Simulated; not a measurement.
# Zn2Ca, PBE: a self-consistent calculation at fixed positions

Program: an electronic-structure code (development build), plane waves with its own PAW datasets. The cell is a known structure type with other elements put in, then strained and with its atoms displaced. It was generated, and needn't be a real material.

## Input

Lengths are in Å, energies in eV and positions fractional. Keys for the starting density, mixing and convergence are left out.

```yaml
crystal:
  lattice:
    - [0.057298, 4.041461, 0.110223]
    - [4.219791, 0.057298, 0.036045]
    - [2.096581, 1.921056, -4.60144]
  atoms:
    - { symbol: Zn, position: [0.744645, 0.278441, 0.53721] }
    - { symbol: Zn, position: [0.274562, 0.753831, 0.498859] }
    - { symbol: Ca, position: [0.996516, 0.018626, 0.9944] }
kpoints:
  mp_grid: { grid: [5, 5, 4], shift: [0.0, 0.0, 0.0] }
magnetization:
  spin_polarized: false
scf:
  occupations: { method: fermi_dirac }
  lower_state_search: "off"
hamiltonian:
  pseudopotentials: { kind: paw }
  xc: pbe
basis:
  ecutwfc: 420
```

## Result

- Free energy: -8454.7027 eV per cell, -2818.2342 eV per atom (its zero depends on the PAW datasets)
- Energy extrapolated to zero smearing: -8454.6671 eV per cell
- Valence electrons: 34
- k-points at the start of the run: 51
- Spin: not polarised

Electrons near each atom are the smooth valence density's integral over a sphere (radii in Å: Zn 1.40, Ca 1.40). The spheres may overlap, only waves up to 11 Å⁻¹ are summed, and the values aren't ionic charges.

| Atom | Electrons |
|---|---|
| Zn 1 | 11.09 |
| Zn 2 | 11.07 |
| Ca 3 | 8.43 |

Long-wave Fourier components of the smooth valence density, as its integral over the cell times exp(-iG·r), in electrons:

| h k l | d, Å | Re | Im |
|---|---|---|---|
| 0 0 1 | 4.669 | -12.7 | 2.57 |
| 0 1 0 | 3.868 | 5.16 | -0.64 |
| 0 1 1 | 3.821 | 10.2 | -1.32 |
| 1 0 0 | 3.780 | 4.75 | 0.24 |
| 1 0 1 | 3.633 | 5.82 | 0.47 |
| 1 1 1 | 2.956 | -10.4 | 4.17 |
| 1 -1 0 | 2.877 | -10.7 | 0.10 |
| 1 1 0 | 2.558 | 19.9 | -2.89 |
| 1 0 -1 | 2.532 | 8.03 | 0.10 |
| 0 1 -1 | 2.524 | 4.05 | -0.74 |
| 0 1 2 | 2.485 | 0.26 | 1.30 |
| 1 -1 -1 | 2.480 | 18.8 | 2.71 |
| 1 1 2 | 2.442 | 18.0 | -5.60 |
| 1 -1 1 | 2.420 | 19.2 | -0.29 |

This state isn't known to be the ground state.
